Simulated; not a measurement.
# O10V4Na2, a composed functional: a self-consistent calculation at fixed positions

Program: an electronic-structure code (development build), plane waves with its own PAW datasets. The cell is a slab in vacuum. It was generated, and needn't be a real material.

## Input

Lengths are in Å, energies in eV and positions fractional. Keys for the starting density, mixing and convergence are left out.

```yaml
crystal:
  lattice:
    - [3.681206, 0.0, 0.0]
    - [-0.028767, 4.785898, 0.0]
    - [0.0, 0.0, 27.02368888]
  atoms:
    - { symbol: O, position: [0.723956, 0.527189, 0.60459102], spin: 0.0 }
    - { symbol: O, position: [0.74202, 0.523128, 0.45370996], spin: 0.0 }
    - { symbol: O, position: [0.239015, 0.507375, 0.39023892], spin: 0.0 }
    - { symbol: O, position: [0.214886, 0.532437, 0.66817693], spin: 0.0 }
    - { symbol: O, position: [0.228331, 0.541032, 0.53022449], spin: 0.0 }
    - { symbol: O, position: [0.748462, 0.49668, 0.31453885], spin: 0.0 }
    - { symbol: V, position: [0.235316, 0.425226, 0.59537542], spin: 2.0 }
    - { symbol: V, position: [0.239056, 0.406191, 0.46447416], spin: -2.0 }
    - { symbol: V, position: [0.738921, 0.6225, 0.38263842], spin: 2.0 }
    - { symbol: V, position: [0.719556, 0.648201, 0.67764646], spin: -2.0 }
    - { symbol: Na, position: [0.727574, 0.872212, 0.52888404], spin: 0.0 }
    - { symbol: Na, position: [0.239031, 0.147647, 0.31619887], spin: 0.0 }
    - { symbol: O, position: [0.222782, 0.085378, 0.58701315], spin: 0.0 }
    - { symbol: O, position: [0.23756, 0.065678, 0.47229404], spin: 0.0 }
    - { symbol: O, position: [0.747293, 0.962816, 0.37211606], spin: 0.0 }
    - { symbol: O, position: [0.728422, 0.991476, 0.68546115], spin: 0.0 }
kpoints:
  mp_grid: { grid: [5, 4, 1], shift: [0.0, 0.0, 0.0] }
magnetization:
  spin_polarized: true
scf:
  occupations: { method: fermi_dirac }
hamiltonian:
  pseudopotentials: { kind: paw }
  xc:
    exchange: { pbe: { weight: 1.0, kappa: 0.978, mu: 0.2613 } }
    correlation: lda
efield:
  axis: 3
  dipole_correction: true
  amplitude: 0.128
basis:
  ecutwfc: 420
```

## Result

- Free energy: -20618.5363 eV per cell, -1288.6585 eV per atom (its zero depends on the PAW datasets)
- Energy extrapolated to zero smearing: -20618.4876 eV per cell
- Valence electrons: 130
- k-points at the start of the run: 11
- Spin: collinear
- Total spin moment of the cell: about -2.0 μB

Electrons near each atom are the smooth valence density's integral over a sphere (radii in Å: O 0.95, V 1.40, Na 1.40). The spheres may overlap, only waves up to 11 Å⁻¹ are summed, and the values aren't ionic charges. The spin moments are the program's own, from other spheres that don't overlap.

| Atom | Electrons | Spin moment, μB |
|---|---|---|
| O 1 | 5.77 | 0.00 |
| O 2 | 5.79 | -0.01 |
| O 3 | 5.76 | 0.00 |
| O 4 | 5.75 | -0.01 |
| O 5 | 5.75 | 0.05 |
| O 6 | 5.52 | 0.00 |
| V 7 | 13.81 | -0.30 |
| V 8 | 13.61 | -0.40 |
| V 9 | 13.61 | -0.01 |
| V 10 | 13.19 | -0.71 |
| Na 11 | 8.26 | 0.00 |
| Na 12 | 8.19 | 0.00 |
| O 13 | 5.70 | 0.02 |
| O 14 | 5.70 | 0.04 |
| O 15 | 5.69 | 0.00 |
| O 16 | 5.63 | 0.08 |

Long-wave Fourier components of the smooth valence density, as the integral over the cell of the density times exp(-iG·r), in electrons:

| h k l | d, Å | Re | Im |
|---|---|---|---|
| 0 0 1 | 27.024 | -94.6 | 2.97 |
| 0 0 2 | 13.512 | 21.6 | -1.56 |
| 0 0 3 | 9.008 | 26.2 | -2.96 |
| 0 0 4 | 6.756 | -21.8 | 5.09 |
| 0 0 5 | 5.405 | -5.98 | -2.04 |
| 0 1 0 | 4.786 | -33.5 | 5.39 |
| 0 1 1 | 4.713 | 18.3 | -5.39 |
| 0 1 -1 | 4.713 | 33.4 | 0.49 |
| 0 1 2 | 4.511 | -5.32 | -1.61 |
| 0 1 -2 | 4.511 | -11.3 | -5.84 |
| 0 0 6 | 4.504 | 15.6 | -2.12 |
| 0 1 3 | 4.226 | 1.08 | 11.0 |
| 0 1 -3 | 4.226 | -16.8 | 4.09 |
| 0 1 4 | 3.905 | 3.38 | -16.1 |

This state isn't known to be the ground state.
